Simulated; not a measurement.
# BaSi2Mg2Li2, r2SCAN: a self-consistent calculation at fixed positions

Program: an electronic-structure code (development build), plane waves with its own PAW datasets. The cell is a crystal's, with a point defect. It was generated, and needn't be a real material.

## Input

Lengths are in Å, energies in eV and positions fractional. Keys for the starting density, mixing and convergence are left out.

```yaml
crystal:
  lattice:
    - [2.315431, 4.086711, -0.000246]
    - [-2.182645, 4.010047, 0.016541]
    - [-2.25875, 1.328969, 8.801208]
  atoms:
    - { symbol: Ba, position: [0.965211, 0.033835, 0.99235] }
    - { symbol: Si, position: [0.841696, 0.292265, 0.595426] }
    - { symbol: Mg, position: [0.049651, 0.742533, 0.399398] }
    - { symbol: Li, position: [0.396597, 0.20115, 0.281865] }
    - { symbol: Li, position: [0.579781, 0.840343, 0.724163] }
    - { symbol: Mg, position: [0.718577, 0.514455, 0.270728] }
    - { symbol: Si, position: [0.30206, 0.431525, 0.734334] }
kpoints:
  mp_grid: { grid: [5, 5, 2], shift: [0.5, 0.5, 0.0] }
magnetization:
  spin_polarized: false
scf:
  occupations: { method: fermi_dirac, width: 0.0355 }
  lower_state_search: "off"
hamiltonian:
  pseudopotentials: { kind: paw }
  xc: r2scan
basis:
  ecutwfc: 500
```

## Result

- Free energy: -11504.6605 eV per cell, -1643.5229 eV per atom (its zero depends on the PAW datasets)
- Energy extrapolated to zero smearing: -11504.6538 eV per cell
- Valence electrons: 44
- k-points at the start of the run: 26
- Spin: not polarised

Electrons near each atom are the smooth valence density's integral over a sphere (radii in Å: Ba 1.40, Si 1.40, Mg 1.40, Li 1.40). The spheres may overlap, only waves up to 11 Å⁻¹ are summed, and the values aren't ionic charges.

| Atom | Electrons |
|---|---|
| Ba 1 | 7.39 |
| Si 2 | 2.98 |
| Mg 3 | 8.95 |
| Li 4 | 2.80 |
| Li 5 | 2.83 |
| Mg 6 | 9.06 |
| Si 7 | 3.09 |

Long-wave Fourier components of the smooth valence density, as its integral over the cell times exp(-iG·r), in electrons:

| h k l | d, Å | Re | Im |
|---|---|---|---|
| 0 0 1 | 8.790 | -4.48 | -9.12 |
| 0 0 2 | 4.395 | -5.60 | 8.20 |
| 1 1 0 | 3.997 | 5.58 | 0.54 |
| 1 0 0 | 3.940 | 7.77 | 5.97 |
| 1 1 1 | 3.873 | 0.66 | -5.59 |
| 0 1 1 | 3.839 | 9.95 | 0.97 |
| 1 0 -1 | 3.821 | -6.01 | 3.90 |
| 0 1 0 | 3.710 | -3.72 | 4.78 |
| 1 1 -1 | 3.442 | 4.34 | -2.59 |
| 1 0 1 | 3.405 | 3.11 | -1.90 |
| 0 1 2 | 3.353 | 3.39 | -0.41 |
| 1 1 2 | 3.217 | 0.83 | 8.93 |
| 1 0 -2 | 3.188 | 9.01 | -11.0 |
| 0 1 -1 | 3.111 | 2.04 | -12.4 |

This state isn't known to be the ground state.
